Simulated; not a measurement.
# Eu2Se8K2PSi, r2SCAN: a self-consistent calculation at fixed positions

Program: an electronic-structure code (development build), plane waves with its own PAW datasets. The cell is a crystal's, with a point defect. It was generated, and needn't be a real material.

## Input

Lengths are in Å, energies in eV and positions fractional. Keys for the starting density, mixing and convergence are left out.

```yaml
crystal:
  lattice:
    - [6.86086, 0.030885, -0.214168]
    - [0.031359, 6.991143, 0.087713]
    - [-3.021212, 0.096326, 8.82973]
  atoms:
    - { symbol: Eu, position: [0.728426, 0.252551, 0.545419] }
    - { symbol: Eu, position: [0.26664, 0.748881, 0.459325] }
    - { symbol: Se, position: [0.101327, 0.250719, 0.844189] }
    - { symbol: Se, position: [0.895394, 0.750347, 0.153696] }
    - { symbol: Se, position: [0.132003, 0.247841, 0.449016] }
    - { symbol: Se, position: [0.86992, 0.747064, 0.550839] }
    - { symbol: Se, position: [0.498797, 0.00488, 0.258248] }
    - { symbol: Se, position: [0.513251, 0.495732, 0.743817] }
    - { symbol: Se, position: [0.502644, 0.996672, 0.741259] }
    - { symbol: Se, position: [0.491498, 0.50356, 0.251261] }
    - { symbol: K, position: [0.76446, 0.251471, 0.065826] }
    - { symbol: K, position: [0.217711, 0.750829, 0.928221] }
    - { symbol: P, position: [0.304544, 0.252625, 0.698587] }
    - { symbol: Si, position: [0.69606, 0.752893, 0.300965] }
kpoints:
  mp_grid: { grid: [3, 3, 2], shift: [0.0, 0.5, 0.0] }
magnetization:
  spin_polarized: false
scf:
  occupations: { method: fermi_dirac }
  lower_state_search: standard
hamiltonian:
  pseudopotentials: { kind: paw }
  xc: r2scan
basis:
  ecutwfc: 500
```

## Result

- Free energy: -65871.1684 eV per cell, -4705.0835 eV per atom (its zero depends on the PAW datasets)
- Energy extrapolated to zero smearing: -65871.0549 eV per cell
- Valence electrons: 189
- k-points at the start of the run: 10
- Spin: not polarised

Electrons near each atom are the smooth valence density's integral over a sphere (radii in Å: Eu 1.40, Se 1.40, K 1.40, P 1.39, Si 1.40). The spheres may overlap, only waves up to 11 Å⁻¹ are summed, and the values aren't ionic charges.

| Atom | Electrons |
|---|---|
| Eu 1 | 14.58 |
| Eu 2 | 14.57 |
| Se 3 | 15.09 |
| Se 4 | 15.15 |
| Se 5 | 15.12 |
| Se 6 | 15.18 |
| Se 7 | 15.24 |
| Se 8 | 15.18 |
| Se 9 | 15.18 |
| Se 10 | 15.20 |
| K 11 | 7.81 |
| K 12 | 7.80 |
| P 13 | 5.08 |
| Si 14 | 4.05 |

Long-wave Fourier components of the smooth valence density, as its integral over the cell times exp(-iG·r), in electrons:

| h k l | d, Å | Re | Im |
|---|---|---|---|
| 0 0 1 | 8.729 | -31.5 | 1.52 |
| 0 1 0 | 6.989 | -0.48 | -0.99 |
| 1 0 0 | 6.421 | -18.7 | -0.05 |
| 1 0 -1 | 6.354 | -7.67 | 0.55 |
| 0 1 1 | 5.525 | 21.2 | -0.04 |
| 0 1 -1 | 5.389 | -22.0 | 0.52 |
| 1 1 0 | 4.769 | -2.42 | 1.10 |
| 1 -1 -1 | 4.705 | 9.30 | 0.43 |
| 1 1 -1 | 4.698 | -10.8 | 0.62 |
| 1 -1 0 | 4.689 | 2.20 | -2.42 |
| 1 0 1 | 4.473 | 10.3 | 1.21 |
| 1 0 -2 | 4.405 | 13.1 | -1.60 |
| 0 0 2 | 4.364 | -15.4 | -1.99 |
| 1 1 1 | 3.811 | 9.61 | 0.28 |

This state isn't known to be the ground state.
